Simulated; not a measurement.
# Re8Sc4, a composed functional: a self-consistent calculation at fixed positions

Program: an electronic-structure code (development build), plane waves with its own PAW datasets. The cell matches entry 1522214 of the Crystallography Open Database, at 1.010 times its volume per atom.

## Input

Lengths are in Å, energies in eV and positions fractional. Keys for the starting density, mixing and convergence are left out.

```yaml
crystal:
  lattice:
    - [5.288066, 0.0, 0.0]
    - [-2.644033, 4.5796, 0.0]
    - [0.0, 0.0, 8.619818]
  atoms:
    - { symbol: Re, position: [0.0, 0.0, 0.0] }
    - { symbol: Re, position: [0.0, 0.0, 0.5] }
    - { symbol: Sc, position: [0.3333, 0.6667, 0.063] }
    - { symbol: Sc, position: [0.6666, 0.3333, 0.563] }
    - { symbol: Sc, position: [0.3333, 0.6667, 0.437] }
    - { symbol: Sc, position: [0.6667, 0.3334, 0.937] }
    - { symbol: Re, position: [0.833, 0.666, 0.25] }
    - { symbol: Re, position: [0.167, 0.833, 0.75] }
    - { symbol: Re, position: [0.334, 0.167, 0.25] }
    - { symbol: Re, position: [0.167, 0.334, 0.75] }
    - { symbol: Re, position: [0.833, 0.167, 0.25] }
    - { symbol: Re, position: [0.666, 0.833, 0.75] }
kpoints:
  mp_grid: { grid: [4, 4, 2], shift: [0.0, 0.0, 0.0] }
magnetization:
  spin_polarized: false
scf:
  occupations: { method: cold, width: 0.0365 }
  lower_state_search: "off"
hamiltonian:
  pseudopotentials: { kind: paw }
  xc:
    exchange: { pbe: { weight: 1.0, kappa: 0.691, mu: 0.1528 } }
    correlation: pbe
basis:
  ecutwfc: 420
```

## Result

- Free energy: -94594.3785 eV per cell, -7882.8649 eV per atom (its zero depends on the PAW datasets)
- Energy extrapolated to zero smearing: -94594.3777 eV per cell
- Valence electrons: 164
- k-points at the start of the run: 14
- Spin: not polarised

Electrons near each atom are the smooth valence density's integral over a sphere (radii in Å: Re 1.40, Sc 1.40). The spheres may overlap, only waves up to 11 Å⁻¹ are summed, and the values aren't ionic charges.

| Atom | Electrons |
|---|---|
| Re 1 | 13.87 |
| Re 2 | 13.87 |
| Sc 3 | 9.58 |
| Sc 4 | 9.58 |
| Sc 5 | 9.58 |
| Sc 6 | 9.58 |
| Re 7 | 13.86 |
| Re 8 | 13.86 |
| Re 9 | 13.86 |
| Re 10 | 13.86 |
| Re 11 | 13.86 |
| Re 12 | 13.86 |

Long-wave Fourier components of the smooth valence density, as its integral over the cell times exp(-iG·r), in electrons:

| h k l | d, Å | Re | Im |
|---|---|---|---|
| 1 0 0 | 4.580 | 17.2 | 0.00 |
| 0 1 0 | 4.580 | 17.2 | 0.00 |
| 1 -1 0 | 4.580 | 17.2 | -0.01 |
| 0 0 2 | 4.310 | -21.2 | 0.00 |
| 1 0 1 | 4.044 | 7.97 | 0.00 |
| 1 0 -1 | 4.044 | -7.96 | 0.00 |
| 0 1 1 | 4.044 | -7.97 | 0.00 |
| 0 1 -1 | 4.044 | 7.96 | 0.00 |
| 1 -1 1 | 4.044 | -7.96 | 0.00 |
| 1 -1 -1 | 4.044 | 7.96 | 0.00 |
| 0 1 2 | 3.139 | -0.43 | 0.00 |
| 0 1 -2 | 3.139 | -0.43 | 0.00 |
| 1 0 2 | 3.139 | -0.43 | 0.00 |
| 1 0 -2 | 3.139 | -0.43 | 0.00 |

This state isn't known to be the ground state.
